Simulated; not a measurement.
# Cs2Cu4Cl6, a composed functional: a self-consistent calculation at fixed positions

Program: an electronic-structure code (development build), plane waves with its own PAW datasets. The cell is a slab in vacuum. It was generated, and needn't be a real material.

## Input

Lengths are in Å, energies in eV and positions fractional. Keys for the starting density, mixing and convergence are left out.

```yaml
crystal:
  lattice:
    - [5.543086, 0.0, 0.0]
    - [-0.465999, 7.668097, 0.0]
    - [0.0, 0.0, 23.09529183]
  atoms:
    - { symbol: Cs, position: [0.722109, 0.498807, 0.60550641] }
    - { symbol: Cs, position: [0.24657, 0.279287, 0.39782902] }
    - { symbol: Cu, position: [0.984292, 0.765382, 0.44921407] }
    - { symbol: Cu, position: [0.494461, 0.983119, 0.54546] }
    - { symbol: Cu, position: [0.036578, 0.011318, 0.55789178] }
    - { symbol: Cu, position: [0.510461, 0.744228, 0.43898267] }
    - { symbol: Cl, position: [0.74103, 0.98748, 0.46120796] }
    - { symbol: Cl, position: [0.243921, 0.760479, 0.53429398] }
    - { symbol: Cl, position: [0.735578, 0.515595, 0.44849368] }
    - { symbol: Cl, position: [0.200403, 0.228842, 0.54976199] }
    - { symbol: Cl, position: [0.252615, 0.812285, 0.36804038] }
    - { symbol: Cl, position: [0.717558, 0.955154, 0.63195962] }
kpoints:
  mp_grid: { grid: [3, 3, 1], shift: [0.5, 0.0, 0.0] }
magnetization:
  spin_polarized: false
scf:
  occupations: { method: fermi_dirac, width: 0.0332 }
  lower_state_search: "off"
hamiltonian:
  pseudopotentials: { kind: paw }
  xc:
    exchange: { pbe: { weight: 1.0, kappa: 0.917, mu: 0.267 } }
    correlation: lyp
efield:
  axis: 3
  dipole_correction: true
  amplitude: -0.173
basis:
  ecutwfc: 420
```

## Result

- Free energy: -44576.8074 eV per cell, -3714.7339 eV per atom (its zero depends on the PAW datasets)
- Energy extrapolated to zero smearing: -44576.8074 eV per cell
- Valence electrons: 136
- k-points at the start of the run: 5
- Spin: not polarised

Electrons near each atom are the smooth valence density's integral over a sphere (radii in Å: Cs 1.40, Cu 1.40, Cl 1.28). The spheres may overlap, only waves up to 11 Å⁻¹ are summed, and the values aren't ionic charges.

| Atom | Electrons |
|---|---|
| Cs 1 | 6.66 |
| Cs 2 | 6.66 |
| Cu 3 | 18.61 |
| Cu 4 | 18.65 |
| Cu 5 | 19.12 |
| Cu 6 | 18.71 |
| Cl 7 | 6.36 |
| Cl 8 | 6.38 |
| Cl 9 | 6.31 |
| Cl 10 | 6.62 |
| Cl 11 | 6.24 |
| Cl 12 | 6.22 |

Long-wave Fourier components of the smooth valence density, as its integral over the cell times exp(-iG·r), in electrons:

| h k l | d, Å | Re | Im |
|---|---|---|---|
| 0 0 1 | 23.095 | -121 | -1.02 |
| 0 0 2 | 11.548 | 83.8 | 1.88 |
| 0 0 3 | 7.698 | -39.5 | -2.29 |
| 0 1 0 | 7.668 | 38.5 | 38.4 |
| 0 1 1 | 7.277 | -23.3 | -23.8 |
| 0 1 -1 | 7.277 | -47.5 | -46.2 |
| 0 1 2 | 6.388 | 5.60 | 5.88 |
| 0 1 -2 | 6.388 | 49.5 | 46.8 |
| 0 0 4 | 5.774 | 2.89 | 1.92 |
| 1 0 0 | 5.533 | -1.58 | -1.67 |
| 0 1 3 | 5.433 | 9.94 | 10.9 |
| 0 1 -3 | 5.433 | -46.3 | -42.6 |
| 1 0 1 | 5.381 | -6.06 | 3.13 |
| 1 0 -1 | 5.381 | 8.09 | 0.17 |

This state isn't known to be the ground state.
